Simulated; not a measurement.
# Mg2Sb2Eu, PBE: a self-consistent calculation at fixed positions

Program: an electronic-structure code (development build), plane waves with its own PAW datasets. The cell is disordered. It was generated, and needn't be a real material.

## Input

Lengths are in Å, energies in eV and positions fractional. Keys for the starting density, mixing and convergence are left out.

```yaml
crystal:
  lattice:
    - [4.31656, 0.312136, -1.106916]
    - [0.586317, 6.098383, -0.872885]
    - [0.559512, -0.261172, 5.751914]
  atoms:
    - { symbol: Mg, position: [0.299481, 0.081539, 0.27929] }
    - { symbol: Mg, position: [0.682938, 0.89445, 0.888374] }
    - { symbol: Sb, position: [0.905711, 0.806682, 0.419488] }
    - { symbol: Sb, position: [0.798587, 0.378183, 0.527365] }
    - { symbol: Eu, position: [0.313364, 0.50674, 0.996601] }
kpoints:
  mp_grid: { grid: [4, 3, 3], shift: [0.0, 0.0, 0.0] }
magnetization:
  spin_polarized: false
scf:
  occupations: { method: fermi_dirac }
  lower_state_search: "off"
hamiltonian:
  pseudopotentials: { kind: paw }
  xc: pbe
basis:
  ecutwfc: 420
```

## Result

- Free energy: -25577.6551 eV per cell, -5115.5310 eV per atom (its zero depends on the PAW datasets)
- Energy extrapolated to zero smearing: -25577.1909 eV per cell
- Valence electrons: 67
- k-points at the start of the run: 19
- Spin: not polarised

Electrons near each atom are the smooth valence density's integral over a sphere (radii in Å: Mg 1.40, Sb 1.40, Eu 1.40). The spheres may overlap, only waves up to 11 Å⁻¹ are summed, and the values aren't ionic charges.

| Atom | Electrons |
|---|---|
| Mg 1 | 8.87 |
| Mg 2 | 8.80 |
| Sb 3 | 13.11 |
| Sb 4 | 13.06 |
| Eu 5 | 14.69 |

Long-wave Fourier components of the smooth valence density, as its integral over the cell times exp(-iG·r), in electrons:

| h k l | d, Å | Re | Im |
|---|---|---|---|
| 0 1 0 | 6.001 | -4.28 | 4.87 |
| 0 0 1 | 5.650 | -4.50 | -6.65 |
| 0 1 -1 | 4.460 | -3.61 | 10.1 |
| 1 0 0 | 4.346 | 2.19 | 5.33 |
| 1 1 0 | 3.850 | -5.46 | 9.57 |
| 0 1 1 | 3.837 | -4.50 | -2.66 |
| 1 0 -1 | 3.676 | -6.53 | -15.1 |
| 1 1 -1 | 3.542 | -0.62 | 10.7 |
| 1 -1 0 | 3.262 | 6.20 | -0.49 |
| 1 0 1 | 3.252 | -25.4 | -19.6 |
| 0 2 0 | 3.000 | 8.57 | 14.7 |
| 1 1 1 | 2.912 | -3.30 | 14.8 |
| 1 -1 -1 | 2.841 | 18.3 | 27.9 |
| 0 2 -1 | 2.831 | 23.8 | -8.83 |

This state isn't known to be the ground state.
